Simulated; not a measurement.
# Nb3Si6, PBE0: a self-consistent calculation at fixed positions

Program: an electronic-structure code (development build), plane waves with its own PAW datasets. The cell is a crystal's, with a point defect. It was generated, and needn't be a real material.

## Input

Lengths are in Å, energies in eV and positions fractional. Keys for the starting density, mixing and convergence are left out.

```yaml
crystal:
  lattice:
    - [4.87986, -0.090407, -0.039209]
    - [-2.518225, 4.257104, 0.032118]
    - [-0.053635, 0.019766, 6.648118]
  atoms:
    - { symbol: Nb, position: [0.512841, 0.01781, 0.499021] }
    - { symbol: Nb, position: [0.512433, 0.489001, 0.82515] }
    - { symbol: Si, position: [0.016378, 0.532253, 0.163084] }
    - { symbol: Si, position: [0.169247, 0.301355, 0.506118] }
    - { symbol: Si, position: [0.842239, 0.160022, 0.845179] }
    - { symbol: Nb, position: [0.695055, 0.819914, 0.148542] }
    - { symbol: Si, position: [0.840035, 0.680858, 0.501227] }
    - { symbol: Si, position: [0.130226, 0.827133, 0.830677] }
    - { symbol: Si, position: [0.299453, 0.164505, 0.17242] }
kpoints:
  mp_grid: { grid: [3, 3, 2], shift: [0, 0, 0] }
magnetization:
  spin_polarized: false
scf:
  occupations: { method: fermi_dirac }
hamiltonian:
  pseudopotentials: { kind: paw }
  xc: pbe0
basis:
  ecutwfc: 420
```

## Result

The hybrid ran on the mesh above. Its free energy and density were then corrected to a 4×4×3 mesh, by adding the change that a PBE run showed between the two meshes.

- Free energy: -17480.2793 eV per cell, -1942.2533 eV per atom (its zero depends on the PAW datasets)
- Valence electrons: 63
- k-points at the start of the run: 10
- Spin: not polarised

Electrons near each atom are the smooth valence density's integral over a sphere (radii in Å: Nb 1.40, Si 1.40). The spheres may overlap, only waves up to 11 Å⁻¹ are summed, and the values aren't ionic charges.

| Atom | Electrons |
|---|---|
| Nb 1 | 11.43 |
| Nb 2 | 11.65 |
| Si 3 | 3.39 |
| Si 4 | 3.51 |
| Si 5 | 3.63 |
| Nb 6 | 11.68 |
| Si 7 | 3.64 |
| Si 8 | 3.54 |
| Si 9 | 3.65 |

Long-wave Fourier components of the smooth valence density, as its integral over the cell times exp(-iG·r), in electrons:

| h k l | d, Å | Re | Im |
|---|---|---|---|
| 0 0 1 | 6.647 | 0.68 | 0.97 |
| 1 -1 0 | 4.290 | 6.88 | 2.75 |
| 0 1 0 | 4.210 | 3.47 | 5.23 |
| 1 0 0 | 4.154 | -15.1 | 8.06 |
| 1 -1 -1 | 3.632 | 7.85 | 0.80 |
| 1 -1 1 | 3.577 | 16.7 | 4.75 |
| 0 1 1 | 3.565 | -2.64 | -3.62 |
| 0 1 -1 | 3.548 | -13.3 | 12.5 |
| 1 0 -1 | 3.540 | -1.25 | 7.70 |
| 1 0 1 | 3.506 | 6.61 | -0.53 |
| 0 0 2 | 3.324 | 0.98 | -1.18 |
| 1 -1 -2 | 2.649 | -13.3 | -0.81 |
| 0 1 2 | 2.616 | 12.5 | -7.66 |
| 1 0 -2 | 2.609 | -5.68 | 1.68 |

This state isn't known to be the ground state.
